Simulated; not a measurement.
# Os4Sc2, PBE: a self-consistent calculation at fixed positions

Program: an electronic-structure code (development build), plane waves with its own PAW datasets. The cell is a known structure type with other elements put in, at an estimated volume. It was generated, and needn't be a real material.

## Input

Lengths are in Å, energies in eV and positions fractional. Keys for the starting density, mixing and convergence are left out.

```yaml
crystal:
  lattice:
    - [0.0, 3.613893, 3.613893]
    - [3.613893, 0.0, 3.613893]
    - [3.613893, 3.613893, 0.0]
  atoms:
    - { symbol: Os, position: [0.625, 0.625, 0.625] }
    - { symbol: Os, position: [0.125, 0.625, 0.625] }
    - { symbol: Os, position: [0.625, 0.625, 0.125] }
    - { symbol: Os, position: [0.625, 0.125, 0.625] }
    - { symbol: Sc, position: [0.0, 0.0, 0.0] }
    - { symbol: Sc, position: [0.25, 0.25, 0.25] }
kpoints:
  mp_grid: { grid: [4, 4, 4], shift: [0.0, 0.0, 0.0] }
magnetization:
  spin_polarized: false
scf:
  occupations: { method: gaussian, width: 0.0123 }
  lower_state_search: "off"
hamiltonian:
  pseudopotentials: { kind: paw }
  xc: pbe
basis:
  ecutwfc: 420
```

## Result

- Free energy: -49811.1862 eV per cell, -8301.8644 eV per atom (its zero depends on the PAW datasets)
- Energy extrapolated to zero smearing: -49811.1853 eV per cell
- Valence electrons: 86
- k-points at the start of the run: 8
- Spin: not polarised

Electrons near each atom are the smooth valence density's integral over a sphere (radii in Å: Os 1.40, Sc 1.40). The spheres may overlap, only waves up to 11 Å⁻¹ are summed, and the values aren't ionic charges.

| Atom | Electrons |
|---|---|
| Os 1 | 15.30 |
| Os 2 | 15.30 |
| Os 3 | 15.30 |
| Os 4 | 15.30 |
| Sc 5 | 9.72 |
| Sc 6 | 9.72 |

Long-wave Fourier components of the smooth valence density, as the integral over the cell of the density times exp(-iG·r), in electrons:

| h k l | d, Å | Re | Im |
|---|---|---|---|
| 0 0 1 | 4.173 | -8.63 | 8.63 |
| 0 1 0 | 4.173 | -8.63 | 8.63 |
| 1 0 0 | 4.173 | -8.63 | 8.63 |
| 1 1 1 | 4.173 | -8.63 | -8.63 |
| 0 1 -1 | 2.555 | 10.8 | 0.00 |
| 1 0 -1 | 2.555 | 10.8 | 0.00 |
| 1 1 2 | 2.555 | 10.8 | 0.00 |
| 1 2 1 | 2.555 | 10.8 | 0.00 |
| 1 -1 0 | 2.555 | 10.8 | 0.00 |
| 2 1 1 | 2.555 | 10.8 | 0.00 |
| 0 1 2 | 2.179 | 12.9 | 12.9 |
| 0 2 1 | 2.179 | 12.9 | 12.9 |
| 1 0 2 | 2.179 | 12.9 | 12.9 |
| 1 1 -1 | 2.179 | 12.9 | -12.9 |

This state isn't known to be the ground state.
